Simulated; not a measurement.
# Pt4Zr4B4, a composed functional: a self-consistent calculation at fixed positions

Program: an electronic-structure code (development build), plane waves with its own PAW datasets. The cell is a known structure type with other elements put in, then strained and with its atoms displaced. It was generated, and needn't be a real material.

## Input

Lengths are in Å, energies in eV and positions fractional. Keys for the starting density, mixing and convergence are left out.

```yaml
crystal:
  lattice:
    - [6.200711, 0.039753, 0.009242]
    - [0.023512, 3.660162, 0.060327]
    - [0.010562, 0.116573, 7.122152]
  atoms:
    - { symbol: Pt, position: [0.150822, 0.250037, 0.056626] }
    - { symbol: Pt, position: [0.373081, 0.781316, 0.549806] }
    - { symbol: Pt, position: [0.665386, 0.263698, 0.424378] }
    - { symbol: Pt, position: [0.86783, 0.758954, 0.94406] }
    - { symbol: Zr, position: [0.031303, 0.225114, 0.682943] }
    - { symbol: Zr, position: [0.466554, 0.722285, 0.166273] }
    - { symbol: Zr, position: [0.54124, 0.28963, 0.824761] }
    - { symbol: Zr, position: [0.981038, 0.702273, 0.338598] }
    - { symbol: B, position: [0.277735, 0.248297, 0.365742] }
    - { symbol: B, position: [0.236188, 0.737235, 0.867184] }
    - { symbol: B, position: [0.783096, 0.266269, 0.13669] }
    - { symbol: B, position: [0.761957, 0.696458, 0.626276] }
kpoints:
  mp_grid: { grid: [3, 5, 3], shift: [0.5, 0.0, 0.0] }
magnetization:
  spin_polarized: false
scf:
  occupations: { method: gaussian, width: 0.048 }
  lower_state_search: "off"
hamiltonian:
  pseudopotentials: { kind: paw }
  xc: { exchange: r2scan, correlation: pbe }
basis:
  ecutwfc: 500
```

## Result

- Free energy: -67552.2460 eV per cell, -5629.3538 eV per atom (its zero depends on the PAW datasets)
- Energy extrapolated to zero smearing: -67552.2423 eV per cell
- Valence electrons: 132
- k-points at the start of the run: 23
- Spin: not polarised

Electrons near each atom are the smooth valence density's integral over a sphere (radii in Å: Pt 1.40, Zr 1.40, B 1.15). The spheres may overlap, only waves up to 11 Å⁻¹ are summed, and the values aren't ionic charges.

| Atom | Electrons |
|---|---|
| Pt 1 | 17.46 |
| Pt 2 | 17.35 |
| Pt 3 | 17.45 |
| Pt 4 | 17.43 |
| Zr 5 | 10.26 |
| Zr 6 | 10.22 |
| Zr 7 | 10.16 |
| Zr 8 | 10.28 |
| B 9 | 2.89 |
| B 10 | 2.88 |
| B 11 | 2.92 |
| B 12 | 2.90 |

Long-wave Fourier components of the smooth valence density, as its integral over the cell times exp(-iG·r), in electrons:

| h k l | d, Å | Re | Im |
|---|---|---|---|
| 0 0 1 | 7.119 | 0.64 | -1.69 |
| 1 0 0 | 6.200 | 1.63 | 0.85 |
| 1 0 1 | 4.682 | 17.6 | -0.96 |
| 1 0 -1 | 4.670 | 17.5 | -3.33 |
| 0 1 0 | 3.659 | -2.94 | -0.35 |
| 0 0 2 | 3.560 | 20.1 | 3.41 |
| 0 1 1 | 3.298 | -0.49 | 2.38 |
| 0 1 -1 | 3.211 | -1.75 | -3.96 |
| 1 1 0 | 3.169 | 2.11 | -4.30 |
| 1 -1 0 | 3.133 | -0.13 | -1.97 |
| 2 0 0 | 3.100 | 6.62 | 1.66 |
| 1 0 2 | 3.091 | -21.2 | 0.19 |
| 1 0 -2 | 3.083 | 22.8 | -2.63 |
| 1 1 1 | 2.927 | -21.5 | 5.16 |

This state isn't known to be the ground state.
